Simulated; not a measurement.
# Rb4Mn2Na2O8, PBE: a self-consistent calculation at fixed positions

Program: an electronic-structure code (development build), plane waves with its own PAW datasets. The cell is strained, with displaced atoms. It was generated, and needn't be a real material.

## Input

Lengths are in Å, energies in eV and positions fractional. Keys for the starting density, mixing and convergence are left out.

```yaml
crystal:
  lattice:
    - [5.926681, -0.011426, -0.004887]
    - [-0.01157, 6.012101, -0.022055]
    - [-0.315525, -0.028694, 7.972533]
  symmetry: { detect: false, time_reversal: true }
  atoms:
    - { symbol: Rb, position: [0.300238, 0.254458, 0.51878] }
    - { symbol: Rb, position: [0.687935, 0.743838, 0.508912] }
    - { symbol: Rb, position: [0.851125, 0.241246, 0.823286] }
    - { symbol: Rb, position: [0.151375, 0.743331, 0.185546] }
    - { symbol: Mn, position: [0.792576, 0.237787, 0.252621], spin: 4.5 }
    - { symbol: Mn, position: [0.21616, 0.767734, 0.742021], spin: 4.5 }
    - { symbol: Na, position: [0.357539, 0.233755, 0.025444] }
    - { symbol: Na, position: [0.626376, 0.752293, 0.962846] }
    - { symbol: O, position: [0.806939, 0.25093, 0.464459] }
    - { symbol: O, position: [0.223467, 0.734835, 0.520341] }
    - { symbol: O, position: [0.05445, 0.262871, 0.182791] }
    - { symbol: O, position: [0.945597, 0.751114, 0.818395] }
    - { symbol: O, position: [0.635216, 0.026462, 0.1814] }
    - { symbol: O, position: [0.35711, 0.540458, 0.819904] }
    - { symbol: O, position: [0.352464, 0.966722, 0.822328] }
    - { symbol: O, position: [0.645247, 0.480952, 0.180377] }
kpoints:
  mp_grid: { grid: [3, 3, 3], shift: [0.5, 0.0, 0.5] }
magnetization:
  spin_polarized: true
scf:
  occupations: { method: cold, width: 0.036 }
  lower_state_search: standard
hamiltonian:
  pseudopotentials: { kind: paw }
  xc: pbe
basis:
  ecutwfc: 420
```

## Result

- Free energy: -28386.4058 eV per cell, -1774.1504 eV per atom (its zero depends on the PAW datasets)
- Energy extrapolated to zero smearing: -28386.4058 eV per cell
- Valence electrons: 132
- k-points at the start of the run: 14
- Spin: collinear
- Total spin moment of the cell: about 0.0 μB

Electrons near each atom are the smooth valence density's integral over a sphere (radii in Å: Rb 1.40, Mn 1.40, Na 1.40, O 0.95). The spheres may overlap, only waves up to 11 Å⁻¹ are summed, and the values aren't ionic charges. The spin moments are the program's own, from other spheres that don't overlap.

| Atom | Electrons | Spin moment, μB |
|---|---|---|
| Rb 1 | 7.48 | 0.00 |
| Rb 2 | 7.49 | 0.00 |
| Rb 3 | 7.47 | 0.00 |
| Rb 4 | 7.47 | 0.00 |
| Mn 5 | 17.18 | 1.34 |
| Mn 6 | 17.37 | -1.27 |
| Na 7 | 8.42 | 0.00 |
| Na 8 | 8.47 | 0.00 |
| O 9 | 5.66 | 0.06 |
| O 10 | 5.61 | -0.05 |
| O 11 | 5.70 | 0.06 |
| O 12 | 5.65 | -0.06 |
| O 13 | 5.71 | 0.06 |
| O 14 | 5.66 | -0.08 |
| O 15 | 5.84 | -0.06 |
| O 16 | 5.59 | 0.06 |

Long-wave Fourier components of the smooth valence density, as its integral over the cell times exp(-iG·r), in electrons:

| h k l | d, Å | Re | Im |
|---|---|---|---|
| 0 0 1 | 7.972 | 9.82 | 1.04 |
| 0 1 0 | 6.012 | 1.92 | 1.07 |
| 1 0 0 | 5.922 | -1.52 | -1.44 |
| 1 0 -1 | 4.848 | -34.3 | 1.95 |
| 0 1 -1 | 4.817 | 33.4 | -1.69 |
| 0 1 1 | 4.783 | -30.0 | 0.82 |
| 1 0 1 | 4.665 | 19.9 | -1.13 |
| 1 -1 0 | 4.228 | -20.6 | 2.91 |
| 1 1 0 | 4.210 | 19.7 | -3.45 |
| 0 0 2 | 3.986 | -16.3 | -0.23 |
| 1 1 -1 | 3.776 | -5.04 | -0.55 |
| 1 -1 -1 | 3.772 | -0.11 | -3.26 |
| 1 -1 1 | 3.699 | 13.8 | 0.84 |
| 1 1 1 | 3.672 | -11.7 | -0.37 |

This state isn't known to be the ground state.
